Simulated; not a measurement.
# Te4Sm4, a composed functional: a self-consistent calculation at fixed positions

Program: an electronic-structure code (development build), plane waves with its own PAW datasets. The cell is strained, with displaced atoms. It was generated, and needn't be a real material.

## Input

Lengths are in Å, energies in eV and positions fractional. Keys for the starting density, mixing and convergence are left out.

```yaml
crystal:
  lattice:
    - [-6.683873, 3.332369, 3.349689]
    - [3.391192, -3.322639, 6.78816]
    - [3.340052, 3.309567, 0.019034]
  atoms:
    - { symbol: Te, position: [0.258026, 0.384011, 0.096708] }
    - { symbol: Te, position: [0.248855, 0.864222, 0.619324] }
    - { symbol: Te, position: [0.760142, 0.131164, 0.357246] }
    - { symbol: Te, position: [0.746632, 0.641176, 0.862777] }
    - { symbol: Sm, position: [0.001262, 0.014019, 0.01356] }
    - { symbol: Sm, position: [0.991587, 0.499409, 0.497698] }
    - { symbol: Sm, position: [0.51829, 0.74251, 0.257149] }
    - { symbol: Sm, position: [0.492713, 0.251084, 0.728532] }
kpoints:
  mp_grid: { grid: [3, 3, 4], shift: [0.5, 0.5, 0.0] }
magnetization:
  spin_polarized: false
scf:
  occupations: { method: fermi_dirac }
  lower_state_search: "off"
hamiltonian:
  pseudopotentials: { kind: paw }
  xc: { exchange: { rpbe: 0.42, rpw86: 0.58 }, correlation: lyp }
basis:
  ecutwfc: 420
```

## Result

- Free energy: -61143.9809 eV per cell, -7642.9976 eV per atom (its zero depends on the PAW datasets)
- Energy extrapolated to zero smearing: -61143.5128 eV per cell
- Valence electrons: 128
- k-points at the start of the run: 19
- Spin: not polarised

Electrons near each atom are the smooth valence density's integral over a sphere (radii in Å: Te 1.40, Sm 1.40). The spheres may overlap, only waves up to 11 Å⁻¹ are summed, and the values aren't ionic charges.

| Atom | Electrons |
|---|---|
| Te 1 | 14.23 |
| Te 2 | 14.20 |
| Te 3 | 14.23 |
| Te 4 | 14.25 |
| Sm 5 | 13.66 |
| Sm 6 | 13.66 |
| Sm 7 | 13.67 |
| Sm 8 | 13.65 |

Long-wave Fourier components of the smooth valence density, as the integral over the cell of the density times exp(-iG·r), in electrons:

| h k l | d, Å | Re | Im |
|---|---|---|---|
| 0 1 0 | 8.168 | -1.42 | 0.58 |
| 1 0 0 | 7.720 | 0.08 | 1.58 |
| 1 -1 0 | 6.143 | 3.56 | 2.45 |
| 1 1 0 | 5.197 | 0.56 | -0.47 |
| 1 0 -1 | 4.502 | -2.72 | 0.09 |
| 0 0 1 | 4.494 | -0.71 | -0.17 |
| 0 2 0 | 4.084 | -3.71 | -2.65 |
| 1 -1 -1 | 4.045 | 2.04 | 4.29 |
| 0 1 -1 | 4.002 | 1.65 | 0.39 |
| 1 -2 0 | 3.887 | -3.19 | -1.28 |
| 0 1 1 | 3.876 | -3.22 | -3.40 |
| 2 0 0 | 3.860 | -3.38 | 1.47 |
| 1 1 -1 | 3.848 | -2.33 | 6.08 |
| 2 -1 0 | 3.738 | -5.71 | 1.90 |

This state isn't known to be the ground state. Spin polarisation was switched off, and a magnetic state may lie much lower.
